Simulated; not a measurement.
# Rh2Mo2I2, a composed functional: a self-consistent calculation at fixed positions

Program: an electronic-structure code (development build), plane waves with its own PAW datasets. The cell is a known structure type with other elements put in, at an estimated volume. It was generated, and needn't be a real material.

## Input

Lengths are in Å, energies in eV and positions fractional. Keys for the starting density, mixing and convergence are left out.

```yaml
crystal:
  lattice:
    - [4.051668, 0.0, 0.0]
    - [0.0, 4.051668, 0.0]
    - [0.0, 0.0, 9.194515]
  atoms:
    - { symbol: Rh, position: [0.0, 0.0, 0.0] }
    - { symbol: Rh, position: [0.5, 0.5, 0.0] }
    - { symbol: Mo, position: [0.0, 0.5, 0.1311] }
    - { symbol: Mo, position: [0.5, 0.0, 0.8689] }
    - { symbol: I, position: [0.0, 0.5, 0.6699] }
    - { symbol: I, position: [0.5, 0.0, 0.3301] }
kpoints:
  mp_grid: { grid: [5, 5, 2], shift: [0.5, 0.5, 0.0] }
magnetization:
  spin_polarized: false
scf:
  occupations: { method: fermi_dirac }
  lower_state_search: "off"
hamiltonian:
  pseudopotentials: { kind: paw }
  xc: { exchange: { pbe: 0.23, slater: 0.77 }, correlation: pbesol }
basis:
  ecutwfc: 420
```

## Result

- Free energy: -36941.9593 eV per cell, -6156.9932 eV per atom (its zero depends on the PAW datasets)
- Energy extrapolated to zero smearing: -36941.8595 eV per cell
- Valence electrons: 96
- k-points at the start of the run: 12
- Spin: not polarised

Electrons near each atom are the smooth valence density's integral over a sphere (radii in Å: Rh 1.40, Mo 1.40, I 1.40). The spheres may overlap, only waves up to 11 Å⁻¹ are summed, and the values aren't ionic charges.

| Atom | Electrons |
|---|---|
| Rh 1 | 16.89 |
| Rh 2 | 16.89 |
| Mo 3 | 13.01 |
| Mo 4 | 13.01 |
| I 5 | 14.95 |
| I 6 | 14.95 |

Long-wave Fourier components of the smooth valence density, as its integral over the cell times exp(-iG·r), in electrons:

| h k l | d, Å | Re | Im |
|---|---|---|---|
| 0 0 1 | 9.194 | 34.5 | 0.00 |
| 0 0 2 | 4.597 | 12.0 | 0.00 |
| 0 1 1 | 3.708 | 0.00 | -7.29 |
| 0 1 -1 | 3.708 | 0.00 | 7.29 |
| 1 0 1 | 3.708 | 0.00 | 7.29 |
| 1 0 -1 | 3.708 | 0.00 | -7.29 |
| 0 0 3 | 3.065 | 30.0 | 0.00 |
| 0 1 2 | 3.040 | 0.00 | 32.7 |
| 0 1 -2 | 3.040 | 0.00 | -32.7 |
| 1 0 2 | 3.040 | 0.00 | -32.7 |
| 1 0 -2 | 3.040 | 0.00 | 32.7 |
| 1 1 0 | 2.865 | -13.4 | 0.00 |
| 1 -1 0 | 2.865 | -13.4 | 0.00 |
| 1 1 1 | 2.735 | 19.0 | 0.00 |

This state isn't known to be the ground state.
